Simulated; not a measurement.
# Ru4Nb2, a composed functional: a self-consistent calculation at fixed positions

Program: an electronic-structure code (development build), plane waves with its own PAW datasets. The cell is a known structure type with other elements put in, then strained and with its atoms displaced. It was generated, and needn't be a real material.

## Input

Lengths are in Å, energies in eV and positions fractional. Keys for the starting density, mixing and convergence are left out.

```yaml
crystal:
  lattice:
    - [0.001629, 3.428473, 3.434224]
    - [3.459533, -0.036682, 3.472536]
    - [3.420362, 3.427614, 0.002489]
  atoms:
    - { symbol: Ru, position: [0.625533, 0.625934, 0.622997] }
    - { symbol: Ru, position: [0.129576, 0.614714, 0.622603] }
    - { symbol: Ru, position: [0.627092, 0.631869, 0.135187] }
    - { symbol: Ru, position: [0.631321, 0.132562, 0.616352] }
    - { symbol: Nb, position: [0.005057, 0.991499, 0.999541] }
    - { symbol: Nb, position: [0.247861, 0.25641, 0.234916] }
kpoints:
  mp_grid: { grid: [3, 3, 3], shift: [0, 0, 0] }
magnetization:
  spin_polarized: false
scf:
  occupations: { method: fermi_dirac }
hamiltonian:
  pseudopotentials: { kind: paw }
  xc:
    exchange: pbe
    correlation: pbe
    exx: { coeff: 0.372, omega: 0.243 }
basis:
  ecutwfc: 420
```

## Result

The hybrid ran on the mesh above. Its free energy and density were then corrected to a 5×5×5 mesh, by adding the change that a PBE run showed between the two meshes.

- Free energy: -32634.7531 eV per cell, -5439.1255 eV per atom (its zero depends on the PAW datasets)
- Valence electrons: 90
- k-points at the start of the run: 14
- Spin: not polarised

Electrons near each atom are the smooth valence density's integral over a sphere (radii in Å: Ru 1.40, Nb 1.40). The spheres may overlap, only waves up to 11 Å⁻¹ are summed, and the values aren't ionic charges.

| Atom | Electrons |
|---|---|
| Ru 1 | 16.06 |
| Ru 2 | 16.06 |
| Ru 3 | 16.08 |
| Ru 4 | 16.02 |
| Nb 5 | 11.44 |
| Nb 6 | 11.46 |

Long-wave Fourier components of the smooth valence density, as its integral over the cell times exp(-iG·r), in electrons:

| h k l | d, Å | Re | Im |
|---|---|---|---|
| 0 1 0 | 4.023 | -8.96 | 8.00 |
| 1 1 1 | 3.966 | -9.46 | -6.88 |
| 1 0 0 | 3.964 | -7.68 | 7.98 |
| 0 0 1 | 3.962 | -8.43 | 6.87 |
| 1 1 0 | 3.452 | -0.15 | 0.37 |
| 1 0 1 | 3.446 | 1.30 | -1.12 |
| 0 1 1 | 3.439 | 2.03 | 0.00 |
| 0 1 -1 | 2.451 | 10.2 | 0.44 |
| 1 2 1 | 2.451 | 10.1 | 0.83 |
| 1 -1 0 | 2.447 | 10.2 | 0.77 |
| 2 1 1 | 2.426 | 9.96 | -1.38 |
| 1 0 -1 | 2.422 | 10.0 | -1.49 |
| 1 1 2 | 2.421 | 10.1 | 2.95 |
| 1 2 0 | 2.095 | 14.5 | 11.5 |

This state isn't known to be the ground state.
